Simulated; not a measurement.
# P8Pa6, PBE: a self-consistent calculation at fixed positions

Program: an electronic-structure code (development build), plane waves with its own PAW datasets. The cell matches entry 1539336 of the Crystallography Open Database, at 1.034 times its volume per atom.

## Input

Lengths are in Å, energies in eV and positions fractional. Keys for the starting density, mixing and convergence are left out.

```yaml
crystal:
  lattice:
    - [-4.167029, 4.167029, 4.167029]
    - [4.167029, -4.167029, 4.167029]
    - [4.167029, 4.167029, -4.167029]
  atoms:
    - { symbol: P, position: [0.166, 0.166, 0.166] }
    - { symbol: P, position: [0.834, 0.5, 0.0] }
    - { symbol: P, position: [0.5, 0.0, 0.334] }
    - { symbol: P, position: [0.0, 0.834, 0.5] }
    - { symbol: P, position: [0.334, 0.5, 0.0] }
    - { symbol: P, position: [0.666, 0.666, 0.666] }
    - { symbol: P, position: [0.0, 0.334, 0.5] }
    - { symbol: P, position: [0.5, 0.0, 0.834] }
    - { symbol: Pa, position: [0.25, 0.625, 0.375] }
    - { symbol: Pa, position: [0.375, 0.25, 0.625] }
    - { symbol: Pa, position: [0.75, 0.875, 0.125] }
    - { symbol: Pa, position: [0.125, 0.75, 0.875] }
    - { symbol: Pa, position: [0.625, 0.375, 0.25] }
    - { symbol: Pa, position: [0.875, 0.125, 0.75] }
kpoints:
  mp_grid: { grid: [3, 3, 3], shift: [0.0, 0.0, 0.0] }
magnetization:
  spin_polarized: false
scf:
  occupations: { method: fermi_dirac }
  lower_state_search: "off"
hamiltonian:
  pseudopotentials: { kind: paw }
  xc: pbe
basis:
  ecutwfc: 420
```

## Result

- Free energy: -87950.3822 eV per cell, -6282.1702 eV per atom (its zero depends on the PAW datasets)
- Energy extrapolated to zero smearing: -87950.0502 eV per cell
- Valence electrons: 118
- k-points at the start of the run: 4
- Spin: not polarised

Electrons near each atom are the smooth valence density's integral over a sphere (radii in Å: P 1.39, Pa 1.40). The spheres may overlap, only waves up to 11 Å⁻¹ are summed, and the values aren't ionic charges.

| Atom | Electrons |
|---|---|
| P 1 | 4.72 |
| P 2 | 4.72 |
| P 3 | 4.72 |
| P 4 | 4.72 |
| P 5 | 4.72 |
| P 6 | 4.72 |
| P 7 | 4.72 |
| P 8 | 4.72 |
| Pa 9 | 9.72 |
| Pa 10 | 9.72 |
| Pa 11 | 9.72 |
| Pa 12 | 9.72 |
| Pa 13 | 9.72 |
| Pa 14 | 9.72 |

Long-wave Fourier components of the smooth valence density, as the integral over the cell of the density times exp(-iG·r), in electrons:

| h k l | d, Å | Re | Im |
|---|---|---|---|
| 0 1 1 | 3.402 | 4.57 | 12.2 |
| 0 1 -2 | 3.402 | 4.57 | 12.2 |
| 1 0 1 | 3.402 | 4.57 | 12.2 |
| 1 0 -2 | 3.402 | -4.57 | -12.2 |
| 1 -2 0 | 3.402 | 4.57 | 12.2 |
| 1 -2 1 | 3.402 | -4.57 | -12.2 |
| 2 -1 0 | 3.402 | -4.57 | 12.2 |
| 2 -1 -1 | 3.402 | -4.57 | 12.2 |
| 0 2 -1 | 3.402 | -4.57 | 12.2 |
| 1 1 0 | 3.402 | 4.57 | 12.2 |
| 1 1 -2 | 3.402 | -4.57 | -12.2 |
| 2 0 -1 | 3.402 | 4.57 | -12.2 |
| 0 0 2 | 2.946 | -5.40 | 0.00 |
| 0 2 0 | 2.946 | -5.40 | 0.00 |

This state isn't known to be the ground state.
